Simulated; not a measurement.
# Cu3V2O8, PBE: a self-consistent calculation at fixed positions

Program: an electronic-structure code (development build), plane waves with its own PAW datasets. The cell is disordered. It was generated, and needn't be a real material.

## Input

Lengths are in Å, energies in eV and positions fractional. Keys for the starting density, mixing and convergence are left out.

```yaml
crystal:
  lattice:
    - [5.605137, 1.081501, -1.124894]
    - [0.145809, 5.040039, 0.261839]
    - [0.435865, 0.38698, 5.916715]
  atoms:
    - { symbol: Cu, position: [0.039378, 0.900819, 0.836245] }
    - { symbol: Cu, position: [0.292989, 0.63783, 0.524507] }
    - { symbol: Cu, position: [0.758452, 0.34888, 0.543217] }
    - { symbol: V, position: [0.071197, 0.252176, 0.192542] }
    - { symbol: V, position: [0.555844, 0.212111, 0.019499] }
    - { symbol: O, position: [0.297601, 0.615158, 0.135809] }
    - { symbol: O, position: [0.57675, 0.995126, 0.667347] }
    - { symbol: O, position: [0.45217, 0.785887, 0.88515] }
    - { symbol: O, position: [0.644349, 0.695157, 0.230711] }
    - { symbol: O, position: [0.777721, 0.641646, 0.962468] }
    - { symbol: O, position: [0.261704, 0.184637, 0.652211] }
    - { symbol: O, position: [0.064467, 0.445059, 0.785837] }
    - { symbol: O, position: [0.833795, 0.922267, 0.343118] }
kpoints:
  mp_grid: { grid: [3, 4, 3], shift: [0.0, 0.5, 0.0] }
magnetization:
  spin_polarized: false
scf:
  occupations: { method: fermi_dirac }
  lower_state_search: "off"
hamiltonian:
  pseudopotentials: { kind: paw }
  xc: pbe
basis:
  ecutwfc: 420
```

## Result

- Free energy: -30209.8368 eV per cell, -2323.8336 eV per atom (its zero depends on the PAW datasets)
- Energy extrapolated to zero smearing: -30209.5923 eV per cell
- Valence electrons: 131
- k-points at the start of the run: 18
- Spin: not polarised

Electrons near each atom are the smooth valence density's integral over a sphere (radii in Å: Cu 1.40, V 1.40, O 0.95). The spheres may overlap, only waves up to 11 Å⁻¹ are summed, and the values aren't ionic charges.

| Atom | Electrons |
|---|---|
| Cu 1 | 18.08 |
| Cu 2 | 17.98 |
| Cu 3 | 18.05 |
| V 4 | 11.43 |
| V 5 | 11.37 |
| O 6 | 5.36 |
| O 7 | 5.30 |
| O 8 | 5.31 |
| O 9 | 5.27 |
| O 10 | 5.30 |
| O 11 | 5.32 |
| O 12 | 5.37 |
| O 13 | 5.32 |

Long-wave Fourier components of the smooth valence density, as its integral over the cell times exp(-iG·r), in electrons:

| h k l | d, Å | Re | Im |
|---|---|---|---|
| 0 0 1 | 5.847 | -4.04 | 15.9 |
| 1 0 0 | 5.643 | 6.09 | -2.13 |
| 0 1 0 | 4.891 | -5.55 | 2.02 |
| 1 0 -1 | 4.372 | -2.17 | -5.98 |
| 1 1 0 | 4.177 | 22.7 | 0.54 |
| 0 1 1 | 4.052 | 9.90 | 12.6 |
| 1 0 1 | 3.807 | 9.16 | 4.77 |
| 0 1 -1 | 3.510 | 21.6 | -5.14 |
| 1 1 1 | 3.434 | -21.1 | 12.3 |
| 1 1 -1 | 3.364 | -11.2 | -3.40 |
| 1 -1 0 | 3.350 | -9.03 | 5.47 |
| 1 -1 -1 | 3.164 | 1.09 | -3.33 |
| 0 0 2 | 2.924 | 11.7 | -7.47 |
| 2 0 0 | 2.821 | -8.77 | -9.05 |

This state isn't known to be the ground state.
